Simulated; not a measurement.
# Cu4Bi2Ge, a composed functional: a self-consistent calculation at fixed positions

Program: an electronic-structure code (development build), plane waves with its own PAW datasets. The cell is a known structure type with other elements put in, at an estimated volume. It was generated, and needn't be a real material.

## Input

Lengths are in Å, energies in eV and positions fractional. Keys for the starting density, mixing and convergence are left out.

```yaml
crystal:
  lattice:
    - [3.675014, 0.0, 0.0]
    - [-1.837507, 3.182657, 0.0]
    - [-1.837507, 1.060886, 11.219672]
  atoms:
    - { symbol: Cu, position: [0.289, 0.711, 0.867] }
    - { symbol: Cu, position: [0.711, 0.289, 0.133] }
    - { symbol: Bi, position: [0.425, 0.575, 0.275] }
    - { symbol: Bi, position: [0.575, 0.425, 0.725] }
    - { symbol: Ge, position: [0.0, 0.0, 0.0] }
    - { symbol: Cu, position: [0.136, 0.864, 0.408] }
    - { symbol: Cu, position: [0.864, 0.136, 0.592] }
kpoints:
  mp_grid: { grid: [4, 4, 1], shift: [0, 0, 0] }
magnetization:
  spin_polarized: false
scf:
  occupations: { method: fermi_dirac }
hamiltonian:
  pseudopotentials: { kind: paw }
  xc:
    exchange: pbe
    correlation: pbe
    exx: { coeff: 0.493, omega: 0.126 }
basis:
  ecutwfc: 420
```

## Result

The hybrid ran on the mesh above. Its free energy and density were then corrected to a 6×6×2 mesh, by adding the change that a PBE run showed between the two meshes.

- Free energy: -55595.4971 eV per cell, -7942.2139 eV per atom (its zero depends on the PAW datasets)
- Valence electrons: 120
- k-points at the start of the run: 7
- Spin: not polarised

Electrons near each atom are the smooth valence density's integral over a sphere (radii in Å: Cu 1.40, Bi 1.40, Ge 1.40). The spheres may overlap, only waves up to 11 Å⁻¹ are summed, and the values aren't ionic charges.

| Atom | Electrons |
|---|---|
| Cu 1 | 18.72 |
| Cu 2 | 18.72 |
| Bi 3 | 13.01 |
| Bi 4 | 13.01 |
| Ge 5 | 12.73 |
| Cu 6 | 18.48 |
| Cu 7 | 18.48 |

Long-wave Fourier components of the smooth valence density, as its integral over the cell times exp(-iG·r), in electrons:

| h k l | d, Å | Re | Im |
|---|---|---|---|
| 0 0 1 | 11.220 | 2.90 | 0.00 |
| 0 0 2 | 5.610 | -0.28 | 0.00 |
| 0 0 3 | 3.740 | -0.84 | 0.00 |
| 1 0 0 | 3.168 | 7.38 | 0.00 |
| 1 -1 -1 | 3.168 | 7.40 | 0.00 |
| 0 1 0 | 3.168 | 7.38 | 0.00 |
| 0 1 1 | 3.127 | -10.9 | 0.00 |
| 1 0 -1 | 3.127 | -10.9 | 0.00 |
| 1 -1 0 | 3.127 | -10.9 | 0.00 |
| 0 1 -1 | 2.977 | -7.12 | 0.00 |
| 1 0 1 | 2.977 | -7.12 | 0.00 |
| 1 -1 -2 | 2.977 | -7.13 | 0.00 |
| 1 0 -2 | 2.877 | -19.4 | 0.00 |
| 0 1 2 | 2.877 | -19.4 | 0.00 |

This state isn't known to be the ground state.
